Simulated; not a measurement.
# Pt4Re2, PBE with spin-orbit coupling: a self-consistent calculation at fixed positions

Program: an electronic-structure code (development build), plane waves with its own PAW datasets. The cell is a known structure type with other elements put in, at an estimated volume. It was generated, and needn't be a real material.

## Input

Lengths are in Å, energies in eV and positions fractional. Keys for the starting density, mixing and convergence are left out.

```yaml
crystal:
  lattice:
    - [0.0, 3.506353, 3.506353]
    - [3.506353, 0.0, 3.506353]
    - [3.506353, 3.506353, 0.0]
  atoms:
    - { symbol: Pt, position: [0.625, 0.625, 0.625] }
    - { symbol: Pt, position: [0.125, 0.625, 0.625] }
    - { symbol: Pt, position: [0.625, 0.625, 0.125] }
    - { symbol: Pt, position: [0.625, 0.125, 0.625] }
    - { symbol: Re, position: [0.0, 0.0, 0.0], spin: 2, spin_axis: [0.70711, 0.70711, 0.0] }
    - { symbol: Re, position: [0.25, 0.25, 0.25], spin: 2, spin_axis: [0.70711, 0.70711, 0.0] }
kpoints:
  mp_grid: { grid: [5, 5, 5], shift: [0.0, 0.0, 0.0] }
magnetization:
  noncollinear: true
  spin_orbit: true
scf:
  occupations: { method: gaussian, width: 0.0311 }
hamiltonian:
  pseudopotentials: { kind: paw_fr }
  xc: pbe
basis:
  ecutwfc: 420
```

## Result

- Free energy: -72015.8542 eV per cell, -12002.6424 eV per atom (its zero depends on the PAW datasets)
- Energy extrapolated to zero smearing: -72015.8529 eV per cell
- Valence electrons: 102
- k-points at the start of the run: 27
- Spin: spinor wavefunctions, with every site's spin moment under 0.01 μB

Electrons near each atom are the smooth valence density's integral over a sphere (radii in Å: Pt 1.40, Re 1.40). The spheres may overlap, only waves up to 11 Å⁻¹ are summed, and the values aren't ionic charges.

| Atom | Electrons |
|---|---|
| Pt 1 | 17.75 |
| Pt 2 | 17.75 |
| Pt 3 | 17.75 |
| Pt 4 | 17.75 |
| Re 5 | 13.43 |
| Re 6 | 13.43 |

Long-wave Fourier components of the smooth valence density, as its integral over the cell times exp(-iG·r), in electrons:

| h k l | d, Å | Re | Im |
|---|---|---|---|
| 0 0 1 | 4.049 | -8.43 | 8.43 |
| 0 1 0 | 4.049 | -8.43 | 8.43 |
| 1 0 0 | 4.049 | -8.43 | 8.43 |
| 1 1 1 | 4.049 | -8.43 | -8.43 |
| 0 1 -1 | 2.479 | 12.8 | 0.00 |
| 1 0 -1 | 2.479 | 12.8 | 0.00 |
| 1 1 2 | 2.479 | 12.8 | 0.00 |
| 1 2 1 | 2.479 | 12.8 | 0.00 |
| 1 -1 0 | 2.479 | 12.8 | 0.00 |
| 2 1 1 | 2.479 | 12.8 | 0.00 |
| 0 1 2 | 2.114 | 14.8 | 14.8 |
| 0 2 1 | 2.114 | 14.8 | 14.8 |
| 1 0 2 | 2.114 | 14.8 | 14.8 |
| 1 1 -1 | 2.114 | 14.8 | -14.8 |

This state isn't known to be the ground state.
